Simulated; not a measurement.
# CuSiC4N4, revPBE: a self-consistent calculation at fixed positions

Program: an electronic-structure code (development build), plane waves with its own PAW datasets. The cell is a known structure type with other elements put in, then strained and with its atoms displaced. It was generated, and needn't be a real material.

## Input

Lengths are in Å, energies in eV and positions fractional. Keys for the starting density, mixing and convergence are left out.

```yaml
crystal:
  lattice:
    - [5.537644, 0.000493, 0.003175]
    - [0.000493, 5.523503, 0.00034]
    - [0.003175, 0.00034, 5.531607]
  atoms:
    - { symbol: Cu, position: [0.490986, 0.491591, 0.509828] }
    - { symbol: Si, position: [0.990959, 0.003687, 0.000479] }
    - { symbol: C, position: [0.826154, 0.164533, 0.176708] }
    - { symbol: C, position: [0.178783, 0.162207, 0.832805] }
    - { symbol: C, position: [0.177446, 0.835419, 0.171406] }
    - { symbol: C, position: [0.827927, 0.836649, 0.831623] }
    - { symbol: "N", position: [0.71792, 0.292634, 0.286513] }
    - { symbol: "N", position: [0.291163, 0.289153, 0.71258] }
    - { symbol: "N", position: [0.293649, 0.709326, 0.283997] }
    - { symbol: "N", position: [0.711607, 0.709459, 0.70629] }
kpoints:
  mp_grid: { grid: [3, 3, 3], shift: [0.5, 0.0, 0.5] }
magnetization:
  spin_polarized: false
scf:
  occupations: { method: gaussian, width: 0.0363 }
  lower_state_search: "off"
hamiltonian:
  pseudopotentials: { kind: paw }
  xc: revpbe
basis:
  ecutwfc: 420
```

## Result

- Free energy: -9807.3558 eV per cell, -980.7356 eV per atom (its zero depends on the PAW datasets)
- Energy extrapolated to zero smearing: -9807.3534 eV per cell
- Valence electrons: 59
- k-points at the start of the run: 14
- Spin: not polarised

Electrons near each atom are the smooth valence density's integral over a sphere (radii in Å: Cu 1.40, Si 1.40, C 1.06, N 1.02). The spheres may overlap, only waves up to 11 Å⁻¹ are summed, and the values aren't ionic charges.

| Atom | Electrons |
|---|---|
| Cu 1 | 18.78 |
| Si 2 | 6.32 |
| C 3 | 5.18 |
| C 4 | 4.98 |
| C 5 | 4.99 |
| C 6 | 4.91 |
| N 7 | 5.42 |
| N 8 | 5.35 |
| N 9 | 5.36 |
| N 10 | 5.25 |

Long-wave Fourier components of the smooth valence density, as its integral over the cell times exp(-iG·r), in electrons:

| h k l | d, Å | Re | Im |
|---|---|---|---|
| 1 0 0 | 5.538 | -12.9 | -0.80 |
| 0 0 1 | 5.532 | -12.4 | 0.92 |
| 0 1 0 | 5.524 | -12.2 | -0.94 |
| 1 0 1 | 3.916 | 21.4 | -0.42 |
| 1 0 -1 | 3.911 | 21.0 | 1.76 |
| 1 1 0 | 3.911 | 21.5 | 1.51 |
| 1 -1 0 | 3.910 | 21.4 | 0.22 |
| 0 1 1 | 3.909 | 21.7 | -0.10 |
| 0 1 -1 | 3.908 | 21.5 | 1.66 |
| 1 1 1 | 3.195 | -13.0 | -20.0 |
| 1 -1 1 | 3.194 | -12.3 | 20.3 |
| 1 1 -1 | 3.192 | -11.9 | 17.0 |
| 1 -1 -1 | 3.192 | -13.2 | -20.3 |
| 2 0 0 | 2.769 | -1.18 | 2.39 |

This state isn't known to be the ground state.
